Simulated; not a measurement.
# PbHg, a composed functional: a self-consistent calculation at fixed positions

Program: an electronic-structure code (development build), plane waves with its own PAW datasets. The cell is a known structure type with other elements put in, then strained and with its atoms displaced. It was generated, and needn't be a real material.

## Input

Lengths are in Å, energies in eV and positions fractional. Keys for the starting density, mixing and convergence are left out.

```yaml
crystal:
  lattice:
    - [3.755775, 0.042137, -0.050036]
    - [0.042137, 3.84066, -0.01251]
    - [-0.050036, -0.01251, 3.797381]
  atoms:
    - { symbol: Pb, position: [0.649547, 0.45808, 0.552882] }
    - { symbol: Hg, position: [0.061435, 0.003416, 0.023782] }
kpoints:
  mp_grid: { grid: [4, 3, 3], shift: [0, 0, 0] }
magnetization:
  spin_polarized: false
scf:
  occupations: { method: fermi_dirac, width: 0.022 }
hamiltonian:
  pseudopotentials: { kind: paw }
  xc:
    exchange: pbe
    correlation: pbe
    exx: { coeff: 0.297, omega: 0.143 }
basis:
  ecutwfc: 420
```

## Result

The hybrid ran on the mesh above. Its free energy and density were then corrected to a 5×5×5 mesh, by adding the change that a PBE run showed between the two meshes.

- Free energy: -25727.8808 eV per cell, -12863.9404 eV per atom (its zero depends on the PAW datasets)
- Valence electrons: 34
- k-points at the start of the run: 19
- Spin: not polarised

Electrons near each atom are the smooth valence density's integral over a sphere (radii in Å: Pb 1.40, Hg 1.40). The spheres may overlap, only waves up to 11 Å⁻¹ are summed, and the values aren't ionic charges.

| Atom | Electrons |
|---|---|
| Pb 1 | 11.94 |
| Hg 2 | 18.58 |

Long-wave Fourier components of the smooth valence density, as its integral over the cell times exp(-iG·r), in electrons:

| h k l | d, Å | Re | Im |
|---|---|---|---|
| 0 1 0 | 3.840 | 5.90 | -2.72 |
| 0 0 1 | 3.796 | 5.90 | 0.80 |
| 1 0 0 | 3.754 | 8.19 | 1.82 |
| 1 1 0 | 2.715 | 15.7 | -8.70 |
| 0 1 -1 | 2.708 | 16.8 | 5.16 |
| 1 0 -1 | 2.705 | 16.5 | -6.45 |
| 0 1 1 | 2.692 | 17.7 | -2.39 |
| 1 -1 0 | 2.655 | 12.8 | -10.0 |
| 1 0 1 | 2.635 | 11.4 | -11.8 |
| 1 1 -1 | 2.233 | 3.97 | -0.60 |
| 1 -1 -1 | 2.191 | 5.45 | 1.93 |
| 1 1 1 | 2.184 | 4.86 | -0.46 |
| 1 -1 1 | 2.161 | 7.42 | 0.62 |
| 0 2 0 | 1.920 | 10.7 | 1.69 |

This state isn't known to be the ground state.
